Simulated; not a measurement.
# CeV5, r2SCAN: a self-consistent calculation at fixed positions

Program: an electronic-structure code (development build), plane waves with its own PAW datasets. The cell is a known structure type with other elements put in, at an estimated volume. It was generated, and needn't be a real material.

## Input

Lengths are in Å, energies in eV and positions fractional. Keys for the starting density, mixing and convergence are left out.

```yaml
crystal:
  lattice:
    - [2.49193094, 4.31614711, 0.0]
    - [-2.49193094, 4.31614711, 0.0]
    - [0.0, 0.0, 4.10194341]
  atoms:
    - { symbol: Ce, position: [0.0, 0.0, 0.0] }
    - { symbol: V, position: [0.3333, 0.3334, 0.0] }
    - { symbol: V, position: [0.6666, 0.6667, 0.0] }
    - { symbol: V, position: [0.5, 0.5, 0.5] }
    - { symbol: V, position: [0.5, 0.0, 0.5] }
    - { symbol: V, position: [0.0, 0.5, 0.5] }
kpoints:
  mp_grid: { grid: [4, 4, 5], shift: [0.0, 0.0, 0.5] }
magnetization:
  spin_polarized: false
scf:
  occupations: { method: fermi_dirac }
  lower_state_search: "off"
hamiltonian:
  pseudopotentials: { kind: paw }
  xc: r2scan
basis:
  ecutwfc: 500
```

## Result

- Free energy: -21172.4406 eV per cell, -3528.7401 eV per atom (its zero depends on the PAW datasets)
- Energy extrapolated to zero smearing: -21172.2854 eV per cell
- Valence electrons: 77
- k-points at the start of the run: 21
- Spin: not polarised

Electrons near each atom are the smooth valence density's integral over a sphere (radii in Å: Ce 1.40, V 1.40). The spheres may overlap, only waves up to 11 Å⁻¹ are summed, and the values aren't ionic charges.

| Atom | Electrons |
|---|---|
| Ce 1 | 9.62 |
| V 2 | 12.76 |
| V 3 | 12.76 |
| V 4 | 12.78 |
| V 5 | 12.78 |
| V 6 | 12.78 |

Long-wave Fourier components of the smooth valence density, as its integral over the cell times exp(-iG·r), in electrons:

| h k l | d, Å | Re | Im |
|---|---|---|---|
| 0 1 0 | 4.316 | -13.3 | 0.00 |
| 1 0 0 | 4.316 | -13.3 | 0.00 |
| 1 1 0 | 4.316 | -13.3 | 0.00 |
| 0 0 1 | 4.102 | -3.11 | 0.00 |
| 0 1 1 | 2.973 | 4.49 | 0.00 |
| 0 1 -1 | 2.973 | 4.49 | 0.00 |
| 1 0 1 | 2.973 | 4.49 | 0.00 |
| 1 0 -1 | 2.973 | 4.49 | 0.00 |
| 1 1 1 | 2.973 | 4.49 | 0.00 |
| 1 1 -1 | 2.973 | 4.49 | 0.00 |
| 1 -1 0 | 2.492 | 10.3 | 0.01 |
| 1 2 0 | 2.492 | 10.3 | 0.00 |
| 2 1 0 | 2.492 | 10.3 | 0.00 |
| 0 2 0 | 2.158 | 14.3 | 0.00 |

This state isn't known to be the ground state.
